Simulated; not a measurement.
# I2Sr4H2, a composed functional: a self-consistent calculation at fixed positions

Program: an electronic-structure code (development build), plane waves with its own PAW datasets. The cell is a known structure type with other elements put in, at an estimated volume. It was generated, and needn't be a real material.

## Input

Lengths are in Å, energies in eV and positions fractional. Keys for the starting density, mixing and convergence are left out.

```yaml
crystal:
  lattice:
    - [7.083389, 0.0, 0.0]
    - [0.0, 6.349418, 0.0]
    - [0.0, 0.0, 4.25687]
  atoms:
    - { symbol: I, position: [0.0, 0.2749, 0.0] }
    - { symbol: I, position: [0.5, 0.7251, 0.5] }
    - { symbol: Sr, position: [0.344, 0.4987, 0.0] }
    - { symbol: Sr, position: [0.844, 0.5013, 0.5] }
    - { symbol: Sr, position: [0.647, 0.9992, 0.0] }
    - { symbol: Sr, position: [0.147, 0.0008, 0.5] }
    - { symbol: H, position: [0.5166, 0.1998, 0.0] }
    - { symbol: H, position: [0.0166, 0.8002, 0.5] }
kpoints:
  mp_grid: { grid: [2, 2, 3], shift: [0, 0, 0] }
magnetization:
  spin_polarized: false
scf:
  occupations: { method: fermi_dirac }
hamiltonian:
  pseudopotentials: { kind: paw }
  xc: { preset: r2scan0, exx: 0.124 }
basis:
  ecutwfc: 500
```

## Result

The hybrid ran on the mesh above. Its free energy and density were then corrected to a 3×3×4 mesh, by adding the change that an r2SCAN run showed between the two meshes.

- Free energy: -29304.9298 eV per cell, -3663.1162 eV per atom (its zero depends on the PAW datasets)
- Valence electrons: 76
- k-points at the start of the run: 8
- Spin: not polarised

Electrons near each atom are the smooth valence density's integral over a sphere (radii in Å: I 1.40, Sr 1.40, H 0.66). The spheres may overlap, only waves up to 11 Å⁻¹ are summed, and the values aren't ionic charges.

| Atom | Electrons |
|---|---|
| I 1 | 15.44 |
| I 2 | 15.44 |
| Sr 3 | 8.32 |
| Sr 4 | 8.32 |
| Sr 5 | 8.47 |
| Sr 6 | 8.47 |
| H 7 | 0.80 |
| H 8 | 0.80 |

Long-wave Fourier components of the smooth valence density, as its integral over the cell times exp(-iG·r), in electrons:

| h k l | d, Å | Re | Im |
|---|---|---|---|
| 0 1 0 | 6.349 | -4.02 | 0.00 |
| 1 1 0 | 4.728 | -0.02 | -24.7 |
| 1 -1 0 | 4.728 | 0.02 | 24.7 |
| 1 0 1 | 3.649 | 8.35 | -0.18 |
| 1 0 -1 | 3.649 | 8.35 | -0.18 |
| 2 0 0 | 3.542 | 17.5 | -0.71 |
| 0 1 1 | 3.536 | 0.00 | -24.3 |
| 0 1 -1 | 3.536 | 0.00 | -24.3 |
| 0 2 0 | 3.175 | -1.93 | 0.00 |
| 1 1 1 | 3.163 | -4.25 | 16.1 |
| 1 1 -1 | 3.163 | -4.25 | 16.1 |
| 1 -1 1 | 3.163 | -4.25 | 16.1 |
| 1 -1 -1 | 3.163 | -4.25 | 16.1 |
| 2 1 0 | 3.093 | -1.80 | -18.2 |

This state isn't known to be the ground state.
